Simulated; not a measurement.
# Ni2, PBE: a self-consistent calculation at fixed positions

Program: an electronic-structure code (development build), plane waves with its own PAW datasets. The cell is a known structure type with other elements put in, at an estimated volume. It was generated, and needn't be a real material.

## Input

Lengths are in Å, energies in eV and positions fractional. Keys for the starting density, mixing and convergence are left out.

```yaml
crystal:
  lattice:
    - [2.59153409, -0.09129556, -0.05258546]
    - [-0.00677203, 2.49111632, -0.04575974]
    - [0.0821264, -0.08431239, 3.36948879]
  atoms:
    - { symbol: Ni, position: [0.006416998, 0.980507666, 0.997185839], spin: 1.98, spin_axis: [0.0, 0.0, 1.0] }
    - { symbol: Ni, position: [0.503427515, 0.491895452, 0.524016368], spin: 1.98, spin_axis: [0.88631, 0.0, 0.4631] }
kpoints:
  mp_grid: { grid: [7, 7, 5], shift: [0.5, 0.0, 0.5] }
magnetization:
  noncollinear: true
  spin_orbit: false
scf:
  occupations: { method: fermi_dirac }
hamiltonian:
  pseudopotentials: { kind: paw }
  xc: pbe
basis:
  ecutwfc: 420
```

## Result

The moments were held by a constraint that the input above leaves out: spin_locking {"lock_directions": true}.

- Free energy: -11679.3455 eV per cell, -5839.6727 eV per atom (its zero depends on the PAW datasets)
- Energy extrapolated to zero smearing: -11679.2786 eV per cell
- Valence electrons: 36
- k-points at the start of the run: 123
- Spin: spinor wavefunctions
- Total spin moment of the cell: about (0.4, 0.0, 0.7) μB

Electrons near each atom are the smooth valence density's integral over a sphere (radii in Å: Ni 1.38). The spheres may overlap, only waves up to 11 Å⁻¹ are summed, and the values aren't ionic charges. The spin moments are the program's own, under a smooth weight round each atom that overlaps its neighbours', so an atom can show some of a neighbour's spin and they needn't add up to the total.

| Atom | Electrons | Spin moment (x, y, z), μB |
|---|---|---|
| Ni 1 | 17.99 | 0.00, 0.00, 0.45 |
| Ni 2 | 17.99 | 0.40, 0.00, 0.21 |

Long-wave Fourier components of the smooth valence density, as its integral over the cell times exp(-iG·r), in electrons:

| h k l | d, Å | Re | Im |
|---|---|---|---|
| 0 0 1 | 3.368 | 0.16 | 2.41 |
| 1 0 0 | 2.592 | -0.01 | -0.24 |
| 0 1 0 | 2.487 | -0.08 | 0.88 |
| 1 0 1 | 2.057 | 21.2 | -2.07 |
| 1 0 -1 | 2.051 | 21.2 | 0.76 |
| 0 1 -1 | 2.044 | 21.0 | 3.24 |
| 0 1 1 | 1.961 | 20.4 | 0.41 |
| 1 -1 0 | 1.829 | 19.2 | -2.26 |
| 1 1 0 | 1.762 | 18.6 | 1.04 |
| 0 0 2 | 1.684 | 17.4 | -2.33 |
| 1 -1 1 | 1.631 | 0.12 | 0.66 |
| 1 -1 -1 | 1.585 | -0.11 | -2.15 |
| 1 1 -1 | 1.580 | 0.12 | -0.95 |
| 1 1 1 | 1.544 | 0.02 | 1.78 |
